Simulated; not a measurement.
# NaO2Tl, a composed functional: a self-consistent calculation at fixed positions

Program: an electronic-structure code (development build), plane waves with its own PAW datasets. The cell is a known structure type with other elements put in, at an estimated volume. It was generated, and needn't be a real material.

## Input

Lengths are in Å, energies in eV and positions fractional. Keys for the starting density, mixing and convergence are left out.

```yaml
crystal:
  lattice:
    - [0.0, 3.070439, 0.0]
    - [3.548987, -1.53522, 0.0]
    - [-0.060103, 1.53522, -5.860333]
  atoms:
    - { symbol: Na, position: [0.5, 0.5, 0.5] }
    - { symbol: O, position: [0.3334, 0.8895, 0.2227] }
    - { symbol: O, position: [0.6666, 0.1105, 0.7773] }
    - { symbol: Tl, position: [0.0, 0.0, 0.0] }
kpoints:
  mp_grid: { grid: [7, 5, 3], shift: [0.5, 0.5, 0.0] }
magnetization:
  spin_polarized: false
scf:
  occupations: { method: fermi_dirac }
  lower_state_search: "off"
hamiltonian:
  pseudopotentials: { kind: paw }
  xc: { exchange: r2scan, correlation: pbesol }
basis:
  ecutwfc: 500
```

## Result

- Free energy: -14101.6592 eV per cell, -3525.4148 eV per atom (its zero depends on the PAW datasets)
- Energy extrapolated to zero smearing: -14101.6589 eV per cell
- Valence electrons: 34
- k-points at the start of the run: 53
- Spin: not polarised

Electrons near each atom are the smooth valence density's integral over a sphere (radii in Å: Na 1.40, O 0.95, Tl 1.40). The spheres may overlap, only waves up to 11 Å⁻¹ are summed, and the values aren't ionic charges.

| Atom | Electrons |
|---|---|
| Na 1 | 8.19 |
| O 2 | 5.71 |
| O 3 | 5.71 |
| Tl 4 | 11.70 |

Long-wave Fourier components of the smooth valence density, as the integral over the cell of the density times exp(-iG·r), in electrons:

| h k l | d, Å | Re | Im |
|---|---|---|---|
| 0 0 1 | 5.860 | 4.49 | 0.00 |
| 0 1 0 | 3.549 | 8.71 | 0.00 |
| 0 1 -1 | 3.050 | 9.06 | 0.00 |
| 0 1 1 | 3.022 | 20.6 | 0.00 |
| 0 0 2 | 2.930 | 4.82 | 0.00 |
| 1 0 0 | 2.743 | -4.46 | 0.00 |
| 1 -1 1 | 2.743 | -4.46 | 0.00 |
| 1 0 1 | 2.737 | 4.64 | 0.00 |
| 1 -1 0 | 2.737 | 4.64 | 0.00 |
| 1 0 -1 | 2.290 | 16.4 | 0.00 |
| 1 -1 2 | 2.290 | 16.4 | 0.00 |
| 1 0 2 | 2.281 | 0.38 | 0.00 |
| 1 -1 -1 | 2.281 | 0.38 | 0.00 |
| 0 1 -2 | 2.271 | -7.55 | 0.00 |

This state isn't known to be the ground state.
